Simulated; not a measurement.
# K2Se4Nb2, PBE: a self-consistent calculation at fixed positions

Program: an electronic-structure code (development build), plane waves with its own PAW datasets. The cell is strained, with displaced atoms. It was generated, and needn't be a real material.

## Input

Lengths are in Å, energies in eV and positions fractional. Keys for the starting density, mixing and convergence are left out.

```yaml
crystal:
  lattice:
    - [3.527883, 0.015886, -0.00621]
    - [-1.750184, 3.050328, -0.004443]
    - [-0.030407, -0.042676, 17.174141]
  atoms:
    - { symbol: K, position: [0.969487, 0.055611, 0.99558] }
    - { symbol: K, position: [0.999058, 0.02301, 0.507144] }
    - { symbol: Se, position: [0.332793, 0.656568, 0.143403] }
    - { symbol: Se, position: [0.689107, 0.240571, 0.650341] }
    - { symbol: Se, position: [0.248752, 0.590923, 0.347373] }
    - { symbol: Se, position: [0.654764, 0.279126, 0.856772] }
    - { symbol: Nb, position: [0.999359, 0.992109, 0.263659] }
    - { symbol: Nb, position: [0.007367, 0.972913, 0.759324] }
kpoints:
  mp_grid: { grid: [6, 6, 1], shift: [0.0, 0.5, 0.0] }
magnetization:
  spin_polarized: false
scf:
  occupations: { method: fermi_dirac }
  lower_state_search: "off"
hamiltonian:
  pseudopotentials: { kind: paw }
  xc: pbe
basis:
  ecutwfc: 420
```

## Result

- Free energy: -34062.4180 eV per cell, -4257.8023 eV per atom (its zero depends on the PAW datasets)
- Energy extrapolated to zero smearing: -34062.4063 eV per cell
- Valence electrons: 108
- k-points at the start of the run: 18
- Spin: not polarised

Electrons near each atom are the smooth valence density's integral over a sphere (radii in Å: K 1.40, Se 1.40, Nb 1.40). The spheres may overlap, only waves up to 11 Å⁻¹ are summed, and the values aren't ionic charges.

| Atom | Electrons |
|---|---|
| K 1 | 7.91 |
| K 2 | 7.88 |
| Se 3 | 14.97 |
| Se 4 | 15.10 |
| Se 5 | 15.41 |
| Se 6 | 15.22 |
| Nb 7 | 11.33 |
| Nb 8 | 11.21 |

Long-wave Fourier components of the smooth valence density, as its integral over the cell times exp(-iG·r), in electrons:

| h k l | d, Å | Re | Im |
|---|---|---|---|
| 0 0 1 | 17.174 | 0.97 | 0.51 |
| 0 0 2 | 8.587 | -24.1 | 2.95 |
| 0 0 3 | 5.725 | 2.43 | 2.01 |
| 0 0 4 | 4.293 | -14.0 | -6.18 |
| 0 0 5 | 3.435 | -6.95 | 2.35 |
| 1 0 0 | 3.068 | 8.29 | -0.53 |
| 0 1 0 | 3.058 | 6.84 | -7.74 |
| 1 -1 0 | 3.044 | -6.23 | 9.45 |
| 1 0 -1 | 3.023 | 26.2 | 4.64 |
| 1 0 1 | 3.017 | -36.5 | -2.58 |
| 0 1 -1 | 3.013 | -29.0 | -10.6 |
| 0 1 1 | 3.008 | 27.9 | 12.4 |
| 1 -1 -1 | 2.998 | -24.1 | 5.36 |
| 1 -1 1 | 2.997 | 25.7 | -5.73 |

This state isn't known to be the ground state.
